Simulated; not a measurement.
# Se4SnCdCu2, a composed functional: a self-consistent calculation at fixed positions

Program: an electronic-structure code (development build), plane waves with its own PAW datasets. The cell matches entry 1531985 of the Crystallography Open Database, at 0.996 times its volume per atom.

## Input

Lengths are in Å, energies in eV and positions fractional. Keys for the starting density, mixing and convergence are left out.

```yaml
crystal:
  lattice:
    - [0.0, 5.826499, 0.0]
    - [5.826499, 0.0, 0.0]
    - [2.913249, 2.913249, -5.694911]
  atoms:
    - { symbol: Se, position: [0.39975, 0.39975, 0.7247] }
    - { symbol: Se, position: [0.60025, 0.12445, 0.2753] }
    - { symbol: Se, position: [0.87555, 0.87555, 0.7247] }
    - { symbol: Se, position: [0.12445, 0.60025, 0.2753] }
    - { symbol: Sn, position: [0.5, 0.5, 0.0] }
    - { symbol: Cd, position: [0.0, 0.0, 0.0] }
    - { symbol: Cu, position: [0.75, 0.25, 0.5] }
    - { symbol: Cu, position: [0.25, 0.75, 0.5] }
kpoints:
  mp_grid: { grid: [4, 4, 3], shift: [0.0, 0.0, 0.0] }
magnetization:
  spin_polarized: false
scf:
  occupations: { method: fermi_dirac }
  lower_state_search: "off"
hamiltonian:
  pseudopotentials: { kind: paw }
  xc: { exchange: b88, correlation: lyp }
basis:
  ecutwfc: 420
```

## Result

- Free energy: -49502.5891 eV per cell, -6187.8236 eV per atom (its zero depends on the PAW datasets)
- Energy extrapolated to zero smearing: -49502.5809 eV per cell
- Valence electrons: 136
- k-points at the start of the run: 17
- Spin: not polarised

Electrons near each atom are the smooth valence density's integral over a sphere (radii in Å: Se 1.40, Sn 1.40, Cd 1.40, Cu 1.40). The spheres may overlap, only waves up to 11 Å⁻¹ are summed, and the values aren't ionic charges.

| Atom | Electrons |
|---|---|
| Se 1 | 15.16 |
| Se 2 | 15.16 |
| Se 3 | 15.16 |
| Se 4 | 15.16 |
| Sn 5 | 12.40 |
| Cd 6 | 18.73 |
| Cu 7 | 18.60 |
| Cu 8 | 18.60 |

Long-wave Fourier components of the smooth valence density, as its integral over the cell times exp(-iG·r), in electrons:

| h k l | d, Å | Re | Im |
|---|---|---|---|
| 0 0 1 | 5.695 | -14.7 | 0.00 |
| 0 1 0 | 5.187 | 3.23 | 0.00 |
| 0 1 1 | 5.187 | 3.23 | 0.00 |
| 1 0 0 | 5.187 | 3.23 | 0.00 |
| 1 0 1 | 5.187 | 3.23 | 0.00 |
| 1 -1 0 | 4.120 | -6.51 | 0.00 |
| 1 1 1 | 4.120 | -6.51 | 0.00 |
| 1 1 0 | 3.338 | 53.6 | 45.7 |
| 1 -1 1 | 3.338 | 53.6 | 45.7 |
| 1 -1 -1 | 3.338 | 53.6 | -45.7 |
| 1 1 2 | 3.338 | 53.6 | -45.7 |
| 0 1 -1 | 3.181 | 8.46 | 0.00 |
| 1 0 -1 | 3.181 | 8.46 | 0.00 |
| 0 1 2 | 3.181 | 8.46 | 0.00 |

This state isn't known to be the ground state.
